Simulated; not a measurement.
# Y12O12Br12, RPBE: a self-consistent calculation at fixed positions

Program: an electronic-structure code (development build), plane waves with its own PAW datasets. The cell is a slab in vacuum. It was generated, and needn't be a real material.

## Input

Lengths are in Å, energies in eV and positions fractional. Keys for the starting density, mixing and convergence are left out.

```yaml
crystal:
  lattice:
    - [3.700345, 0.0, 0.0]
    - [0.137888, 7.767977, 0.0]
    - [0.0, 0.0, 38.49476159]
  atoms:
    - { symbol: "Y", position: [0.009294, 0.852929, 0.22278194] }
    - { symbol: "Y", position: [0.022871, 0.843132, 0.3249607] }
    - { symbol: "Y", position: [0.035351, 0.861487, 0.42623686] }
    - { symbol: "Y", position: [0.006538, 0.855249, 0.52375745] }
    - { symbol: "Y", position: [0.031804, 0.865148, 0.62663337] }
    - { symbol: "Y", position: [0.031342, 0.867397, 0.72702922] }
    - { symbol: "Y", position: [0.513498, 0.13988, 0.27573632] }
    - { symbol: "Y", position: [0.521247, 0.144041, 0.37241536] }
    - { symbol: "Y", position: [0.518447, 0.143995, 0.47376908] }
    - { symbol: "Y", position: [0.528039, 0.164807, 0.57731246] }
    - { symbol: "Y", position: [0.518451, 0.15218, 0.67818931] }
    - { symbol: "Y", position: [0.539407, 0.159597, 0.77673542] }
    - { symbol: O, position: [0.001866, 0.99756, 0.27497563] }
    - { symbol: O, position: [0.01102, 0.010104, 0.37750751] }
    - { symbol: O, position: [0.02309, 0.999982, 0.47460155] }
    - { symbol: O, position: [0.021598, 0.008031, 0.57566568] }
    - { symbol: O, position: [0.029458, 0.002516, 0.67593777] }
    - { symbol: O, position: [0.032021, 0.00973, 0.7764318] }
    - { symbol: O, position: [0.50912, 0.002595, 0.22432311] }
    - { symbol: O, position: [0.489385, 0.017923, 0.32526514] }
    - { symbol: O, position: [0.554362, 0.997099, 0.42376257] }
    - { symbol: O, position: [0.506314, 0.008648, 0.5248927] }
    - { symbol: O, position: [0.536174, 0.997486, 0.62628933] }
    - { symbol: O, position: [0.529253, 0.008222, 0.72490309] }
    - { symbol: Br, position: [0.046994, 0.355009, 0.22080927] }
    - { symbol: Br, position: [0.984973, 0.340398, 0.32259531] }
    - { symbol: Br, position: [0.009417, 0.35831, 0.42568904] }
    - { symbol: Br, position: [0.034425, 0.353922, 0.52726717] }
    - { symbol: Br, position: [0.039392, 0.354424, 0.62347429] }
    - { symbol: Br, position: [0.049222, 0.347859, 0.73056946] }
    - { symbol: Br, position: [0.489457, 0.670583, 0.27591288] }
    - { symbol: Br, position: [0.517581, 0.657874, 0.37236751] }
    - { symbol: Br, position: [0.504758, 0.668347, 0.4755553] }
    - { symbol: Br, position: [0.509515, 0.671132, 0.57695274] }
    - { symbol: Br, position: [0.53356, 0.669661, 0.67356331] }
    - { symbol: Br, position: [0.52351, 0.667737, 0.77919074] }
kpoints:
  mp_grid: { grid: [5, 3, 1], shift: [0.0, 0.0, 0.0] }
magnetization:
  spin_polarized: false
scf:
  occupations: { method: cold, width: 0.2218 }
  lower_state_search: "off"
hamiltonian:
  pseudopotentials: { kind: paw }
  xc: rpbe
efield:
  axis: 3
  dipole_correction: true
basis:
  ecutwfc: 420
```

## Result

- Free energy: -86635.2503 eV per cell, -2406.5347 eV per atom (its zero depends on the PAW datasets)
- Energy extrapolated to zero smearing: -86635.2503 eV per cell
- Valence electrons: 288
- k-points at the start of the run: 8
- Spin: not polarised

Electrons near each atom are the smooth valence density's integral over a sphere (radii in Å: Y 1.40, O 0.95, Br 1.40). The spheres may overlap, only waves up to 11 Å⁻¹ are summed, and the values aren't ionic charges.

| Atom | Electrons |
|---|---|
| Y 1 | 8.92 |
| Y 2 | 8.94 |
| Y 3 | 9.24 |
| Y 4 | 9.04 |
| Y 5 | 9.21 |
| Y 6 | 9.10 |
| Y 7 | 9.15 |
| Y 8 | 9.24 |
| Y 9 | 9.09 |
| Y 10 | 8.99 |
| Y 11 | 9.10 |
| Y 12 | 8.95 |
| O 13 | 5.80 |
| O 14 | 5.82 |
| O 15 | 5.84 |
| O 16 | 5.77 |
| O 17 | 5.82 |
| O 18 | 5.71 |
| O 19 | 5.69 |
| O 20 | 5.83 |
| O 21 | 5.83 |
| O 22 | 5.77 |
| O 23 | 5.82 |
| O 24 | 5.83 |
| Br 25 | 6.07 |
| Br 26 | 6.20 |
| Br 27 | 6.16 |
| Br 28 | 6.17 |
| Br 29 | 6.18 |
| Br 30 | 6.17 |
| Br 31 | 6.18 |
| Br 32 | 6.18 |
| Br 33 | 6.20 |
| Br 34 | 6.19 |
| Br 35 | 6.18 |
| Br 36 | 6.10 |

Long-wave Fourier components of the smooth valence density, as its integral over the cell times exp(-iG·r), in electrons:

| h k l | d, Å | Re | Im |
|---|---|---|---|
| 0 0 1 | 38.495 | -144 | 0.28 |
| 0 0 2 | 19.247 | -45.9 | 0.68 |
| 0 0 3 | 12.832 | 28.4 | -0.59 |
| 0 0 4 | 9.624 | 35.4 | -1.15 |
| 0 1 0 | 7.768 | 98.3 | -1.53 |
| 0 0 5 | 7.699 | 2.38 | 0.68 |
| 0 1 1 | 7.614 | -46.2 | 0.60 |
| 0 1 -1 | 7.614 | -53.3 | 0.01 |
| 0 1 2 | 7.203 | -15.5 | 1.83 |
| 0 1 -2 | 7.203 | -16.6 | 0.56 |
| 0 1 3 | 6.645 | 9.33 | -2.59 |
| 0 1 -3 | 6.645 | 13.9 | 1.38 |
| 0 0 6 | 6.416 | -22.3 | 2.91 |
| 0 1 4 | 6.045 | 9.71 | 2.42 |

This state isn't known to be the ground state.
